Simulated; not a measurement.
# N8Zn8Li8, r2SCAN: a self-consistent calculation at fixed positions

Program: an electronic-structure code (development build), plane waves with its own PAW datasets. The cell is strained, with displaced atoms. It was generated, and needn't be a real material.

## Input

Lengths are in Å, energies in eV and positions fractional. Keys for the starting density, mixing and convergence are left out.

```yaml
crystal:
  lattice:
    - [-4.968263, -0.027632, -0.001154]
    - [-2.511187, -4.936072, 2.501683]
    - [2.513495, 4.892425, 7.420062]
  atoms:
    - { symbol: "N", position: [0.992756, 0.001638, 0.9982] }
    - { symbol: "N", position: [0.997457, 0.504871, 0.497194] }
    - { symbol: "N", position: [0.499271, 0.753738, 0.747766] }
    - { symbol: "N", position: [0.753355, 0.619747, 0.122765] }
    - { symbol: "N", position: [0.49482, 0.255833, 0.250072] }
    - { symbol: "N", position: [0.25171, 0.874041, 0.380587] }
    - { symbol: "N", position: [0.749274, 0.118265, 0.623647] }
    - { symbol: "N", position: [0.25254, 0.376159, 0.875015] }
    - { symbol: Zn, position: [0.626261, 0.813402, 0.56058] }
    - { symbol: Zn, position: [0.879401, 0.69151, 0.937554] }
    - { symbol: Zn, position: [0.635418, 0.315897, 0.066928] }
    - { symbol: Zn, position: [0.373111, 0.940175, 0.188454] }
    - { symbol: Zn, position: [0.127403, 0.566059, 0.311408] }
    - { symbol: Zn, position: [0.876567, 0.181743, 0.438065] }
    - { symbol: Zn, position: [0.373419, 0.43322, 0.689061] }
    - { symbol: Zn, position: [0.12769, 0.064211, 0.814576] }
    - { symbol: Li, position: [0.878345, 0.93321, 0.187731] }
    - { symbol: Li, position: [0.875445, 0.433336, 0.689849] }
    - { symbol: Li, position: [0.375812, 0.685115, 0.940073] }
    - { symbol: Li, position: [0.617416, 0.567947, 0.319642] }
    - { symbol: Li, position: [0.3759, 0.188023, 0.442243] }
    - { symbol: Li, position: [0.124754, 0.806655, 0.562254] }
    - { symbol: Li, position: [0.62196, 0.061703, 0.815752] }
    - { symbol: Li, position: [0.123501, 0.312697, 0.059278] }
kpoints:
  mp_grid: { grid: [4, 4, 2], shift: [0.0, 0.0, 0.5] }
magnetization:
  spin_polarized: false
scf:
  occupations: { method: methfessel_paxton, width: 0.0138 }
  lower_state_search: "off"
hamiltonian:
  pseudopotentials: { kind: paw }
  xc: r2scan
basis:
  ecutwfc: 500
```

## Result

- Free energy: -31333.8712 eV per cell, -1305.5780 eV per atom (its zero depends on the PAW datasets)
- Energy extrapolated to zero smearing: -31333.8712 eV per cell
- Valence electrons: 160
- k-points at the start of the run: 16
- Spin: not polarised

Electrons near each atom are the smooth valence density's integral over a sphere (radii in Å: N 1.02, Zn 1.40, Li 1.40). The spheres may overlap, only waves up to 11 Å⁻¹ are summed, and the values aren't ionic charges.

| Atom | Electrons |
|---|---|
| N 1 | 4.83 |
| N 2 | 4.82 |
| N 3 | 4.81 |
| N 4 | 4.82 |
| N 5 | 4.82 |
| N 6 | 4.84 |
| N 7 | 4.83 |
| N 8 | 4.83 |
| Zn 9 | 11.67 |
| Zn 10 | 11.59 |
| Zn 11 | 11.61 |
| Zn 12 | 11.49 |
| Zn 13 | 11.61 |
| Zn 14 | 11.55 |
| Zn 15 | 11.55 |
| Zn 16 | 11.56 |
| Li 17 | 3.49 |
| Li 18 | 3.49 |
| Li 19 | 3.53 |
| Li 20 | 3.58 |
| Li 21 | 3.55 |
| Li 22 | 3.62 |
| Li 23 | 3.60 |
| Li 24 | 3.56 |

Long-wave Fourier components of the smooth valence density, as the integral over the cell of the density times exp(-iG·r), in electrons:

| h k l | d, Å | Re | Im |
|---|---|---|---|
| 0 0 1 | 8.825 | -0.15 | -0.21 |
| 0 1 0 | 5.487 | 0.49 | 0.29 |
| 0 1 -1 | 4.911 | -0.98 | -1.07 |
| 1 1 -1 | 4.453 | 0.67 | 0.55 |
| 0 1 1 | 4.444 | -0.34 | -0.05 |
| 1 0 0 | 4.413 | 0.59 | -0.15 |
| 0 0 2 | 4.412 | 0.58 | 0.35 |
| 1 1 0 | 4.345 | 0.13 | 0.68 |
| 1 0 -1 | 4.328 | 0.60 | 0.27 |
| 1 1 -2 | 3.687 | 0.77 | -0.58 |
| 1 0 1 | 3.652 | 1.16 | 0.13 |
| 0 1 -2 | 3.642 | 1.46 | 0.44 |
| 1 0 -2 | 3.511 | 0.00 | 1.06 |
| 1 1 1 | 3.509 | -0.06 | -1.64 |

This state isn't known to be the ground state.
